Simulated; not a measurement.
# S4Pd2O10, r2SCAN: a self-consistent calculation at fixed positions

Program: an electronic-structure code (development build), plane waves with its own PAW datasets. The cell is a known structure type with other elements put in, at an estimated volume. It was generated, and needn't be a real material.

## Input

Lengths are in Å, energies in eV and positions fractional. Keys for the starting density, mixing and convergence are left out.

```yaml
crystal:
  lattice:
    - [0.0, 5.31826, 0.0]
    - [5.844145, -2.65913, 0.0]
    - [2.120481, 0.0, -6.565119]
  atoms:
    - { symbol: S, position: [0.45063, 0.72288, 0.3207] }
    - { symbol: S, position: [0.72775, 0.27712, 0.1793] }
    - { symbol: S, position: [0.54937, 0.27712, 0.6793] }
    - { symbol: S, position: [0.27225, 0.72288, 0.8207] }
    - { symbol: Pd, position: [0.0, 0.0, 0.5] }
    - { symbol: Pd, position: [0.0, 0.0, 0.0] }
    - { symbol: O, position: [0.6414, 0.7428, 0.5029] }
    - { symbol: O, position: [0.8986, 0.2572, 0.9971] }
    - { symbol: O, position: [0.3586, 0.2572, 0.4971] }
    - { symbol: O, position: [0.1014, 0.7428, 0.0029] }
    - { symbol: O, position: [0.4484, 0.0, 0.25] }
    - { symbol: O, position: [0.5516, 0.0, 0.75] }
    - { symbol: O, position: [0.6422, 0.742, 0.1313] }
    - { symbol: O, position: [0.9002, 0.258, 0.3687] }
    - { symbol: O, position: [0.3578, 0.258, 0.8687] }
    - { symbol: O, position: [0.0998, 0.742, 0.6313] }
kpoints:
  mp_grid: { grid: [4, 3, 3], shift: [0.0, 0.0, 0.0] }
magnetization:
  spin_polarized: false
scf:
  occupations: { method: gaussian, width: 0.0264 }
  lower_state_search: "off"
hamiltonian:
  pseudopotentials: { kind: paw }
  xc: r2scan
basis:
  ecutwfc: 500
```

## Result

- Free energy: -23267.0866 eV per cell, -1454.1929 eV per atom (its zero depends on the PAW datasets)
- Energy extrapolated to zero smearing: -23267.0866 eV per cell
- Valence electrons: 120
- k-points at the start of the run: 19
- Spin: not polarised

Electrons near each atom are the smooth valence density's integral over a sphere (radii in Å: S 1.32, Pd 1.40, O 0.95). The spheres may overlap, only waves up to 11 Å⁻¹ are summed, and the values aren't ionic charges.

| Atom | Electrons |
|---|---|
| S 1 | 6.79 |
| S 2 | 6.79 |
| S 3 | 6.79 |
| S 4 | 6.79 |
| Pd 5 | 17.92 |
| Pd 6 | 17.92 |
| O 7 | 5.83 |
| O 8 | 5.83 |
| O 9 | 5.83 |
| O 10 | 5.83 |
| O 11 | 5.82 |
| O 12 | 5.82 |
| O 13 | 5.84 |
| O 14 | 5.84 |
| O 15 | 5.84 |
| O 16 | 5.84 |

Long-wave Fourier components of the smooth valence density, as its integral over the cell times exp(-iG·r), in electrons:

| h k l | d, Å | Re | Im |
|---|---|---|---|
| 0 1 0 | 5.561 | 36.8 | 0.00 |
| 1 0 0 | 4.798 | 14.8 | 0.00 |
| 1 -1 0 | 4.798 | 14.8 | 0.00 |
| 1 0 1 | 4.144 | 18.0 | 0.00 |
| 1 -1 -1 | 4.144 | -18.0 | 0.00 |
| 1 0 -1 | 3.650 | -3.48 | 0.00 |
| 1 -1 1 | 3.650 | 3.48 | 0.00 |
| 0 1 2 | 3.307 | 26.9 | 0.00 |
| 0 0 2 | 3.283 | 25.8 | 0.00 |
| 1 1 1 | 3.071 | -11.6 | 0.00 |
| 1 -2 -1 | 3.071 | 11.6 | 0.00 |
| 1 1 0 | 3.041 | 18.6 | 0.00 |
| 1 -2 0 | 3.041 | 18.6 | 0.00 |
| 1 0 2 | 2.894 | 40.8 | 0.00 |

This state isn't known to be the ground state.
